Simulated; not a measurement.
# Pt8Eu4, PBE: a self-consistent calculation at fixed positions

Program: an electronic-structure code (development build), plane waves with its own PAW datasets. The cell matches entry 1524328 of the Crystallography Open Database, at 1.000 times its volume per atom.

## Input

Lengths are in Å, energies in eV and positions fractional. Keys for the starting density, mixing and convergence are left out.

```yaml
crystal:
  lattice:
    - [3.8202034, 7.6404068, 3.8202034]
    - [3.8202034, 0.0, 3.8202034]
    - [-3.8202034, 0.0, 3.8202034]
  atoms:
    - { symbol: Pt, position: [0.125, 0.625, 0.5] }
    - { symbol: Pt, position: [0.625, 0.625, 0.0] }
    - { symbol: Pt, position: [0.375, 0.625, 0.75] }
    - { symbol: Pt, position: [0.875, 0.625, 0.25] }
    - { symbol: Pt, position: [0.375, 0.625, 0.25] }
    - { symbol: Pt, position: [0.875, 0.625, 0.75] }
    - { symbol: Pt, position: [0.125, 0.125, 0.5] }
    - { symbol: Pt, position: [0.625, 0.125, 0.0] }
    - { symbol: Eu, position: [0.0, 0.0, 0.0], spin: 7.0 }
    - { symbol: Eu, position: [0.5, 0.0, 0.5], spin: 7.0 }
    - { symbol: Eu, position: [0.25, 0.25, 0.0], spin: 7.0 }
    - { symbol: Eu, position: [0.75, 0.25, 0.5], spin: 7.0 }
kpoints:
  mp_grid: { grid: [3, 4, 4], shift: [0.0, 0.0, 0.5] }
magnetization:
  spin_polarized: true
scf:
  occupations: { method: fermi_dirac, width: 0.1118 }
hamiltonian:
  pseudopotentials: { kind: paw }
  xc: pbe
basis:
  ecutwfc: 420
```

## Result

- Free energy: -135261.7694 eV per cell, -11271.8141 eV per atom (its zero depends on the PAW datasets)
- Energy extrapolated to zero smearing: -135261.4291 eV per cell
- Valence electrons: 212
- k-points at the start of the run: 14
- Spin: collinear

Electrons near each atom are the smooth valence density's integral over a sphere (radii in Å: Pt 1.40, Eu 1.40). The spheres may overlap, only waves up to 11 Å⁻¹ are summed, and the values aren't ionic charges. The spin moments are the program's own, from other spheres that don't overlap.

| Atom | Electrons | Spin moment, μB |
|---|---|---|
| Pt 1 | 17.16 | -0.04 |
| Pt 2 | 17.16 | -0.04 |
| Pt 3 | 17.15 | -0.05 |
| Pt 4 | 17.15 | -0.05 |
| Pt 5 | 17.15 | -0.05 |
| Pt 6 | 17.15 | -0.05 |
| Pt 7 | 17.15 | -0.04 |
| Pt 8 | 17.15 | -0.04 |
| Eu 9 | 14.90 | 6.66 |
| Eu 10 | 14.90 | 6.66 |
| Eu 11 | 14.90 | 6.66 |
| Eu 12 | 14.90 | 6.66 |

Long-wave Fourier components of the smooth valence density, as its integral over the cell times exp(-iG·r), in electrons:

| h k l | d, Å | Re | Im |
|---|---|---|---|
| 0 1 0 | 4.411 | -14.6 | 14.6 |
| 1 0 1 | 4.411 | -14.6 | 14.6 |
| 1 0 -1 | 4.411 | -14.6 | 14.6 |
| 2 1 0 | 4.411 | -14.6 | -14.6 |
| 0 0 2 | 2.701 | 34.8 | 0.00 |
| 1 -1 1 | 2.701 | 34.8 | 0.00 |
| 1 -1 -1 | 2.701 | 34.8 | 0.00 |
| 2 2 0 | 2.701 | 34.8 | 0.00 |
| 3 1 1 | 2.701 | 34.8 | 0.00 |
| 3 1 -1 | 2.701 | 34.8 | 0.00 |
| 0 1 2 | 2.304 | 37.2 | -37.2 |
| 0 1 -2 | 2.304 | 37.2 | -37.2 |
| 1 2 1 | 2.304 | 37.2 | 37.2 |
| 1 2 -1 | 2.304 | 37.2 | 37.2 |

This state isn't known to be the ground state.
